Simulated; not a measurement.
# Pd2Sc, ωPBEh: a self-consistent calculation at fixed positions

Program: an electronic-structure code (development build), plane waves with its own PAW datasets. The cell is a known structure type with other elements put in, then strained and with its atoms displaced. It was generated, and needn't be a real material.

## Input

Lengths are in Å, energies in eV and positions fractional. Keys for the starting density, mixing and convergence are left out.

```yaml
crystal:
  lattice:
    - [-0.049777, 3.79675, 0.024497]
    - [3.899408, -0.049777, -0.000465]
    - [1.925384, 1.843517, -4.820776]
  atoms:
    - { symbol: Pd, position: [0.733761, 0.336173, 0.527559] }
    - { symbol: Pd, position: [0.243978, 0.820917, 0.517554] }
    - { symbol: Sc, position: [0.915929, 0.977032, 0.00509] }
kpoints:
  mp_grid: { grid: [3, 3, 2], shift: [0, 0, 0] }
magnetization:
  spin_polarized: false
scf:
  occupations: { method: fermi_dirac, width: 0.1177 }
hamiltonian:
  pseudopotentials: { kind: paw }
  xc: wpbeh
basis:
  ecutwfc: 420
```

## Result

The hybrid ran on the mesh above. Its free energy and density were then corrected to a 5×5×4 mesh, by adding the change that a PBE run showed between the two meshes.

- Free energy: -16083.3054 eV per cell, -5361.1018 eV per atom (its zero depends on the PAW datasets)
- Valence electrons: 47
- k-points at the start of the run: 10
- Spin: not polarised

Electrons near each atom are the smooth valence density's integral over a sphere (radii in Å: Pd 1.40, Sc 1.40). The spheres may overlap, only waves up to 11 Å⁻¹ are summed, and the values aren't ionic charges.

| Atom | Electrons |
|---|---|
| Pd 1 | 17.24 |
| Pd 2 | 17.23 |
| Sc 3 | 9.12 |

Long-wave Fourier components of the smooth valence density, as its integral over the cell times exp(-iG·r), in electrons:

| h k l | d, Å | Re | Im |
|---|---|---|---|
| 0 0 1 | 4.832 | -21.6 | 4.03 |
| 0 1 0 | 3.615 | 5.84 | 1.60 |
| 0 1 1 | 3.615 | 8.66 | -0.45 |
| 1 0 0 | 3.548 | 5.15 | 3.43 |
| 1 0 1 | 3.518 | 6.05 | 3.28 |
| 1 -1 0 | 2.755 | -12.9 | -9.37 |
| 1 1 1 | 2.685 | -13.2 | 14.8 |
| 0 1 -1 | 2.483 | 5.35 | 0.78 |
| 0 1 2 | 2.483 | 3.57 | 1.95 |
| 1 0 -1 | 2.472 | 5.53 | 2.96 |
| 1 0 2 | 2.441 | 5.06 | 2.14 |
| 0 0 2 | 2.416 | 23.0 | -5.58 |
| 1 -1 -1 | 2.403 | 18.9 | 14.2 |
| 1 -1 1 | 2.384 | 21.7 | 9.35 |

This state isn't known to be the ground state.
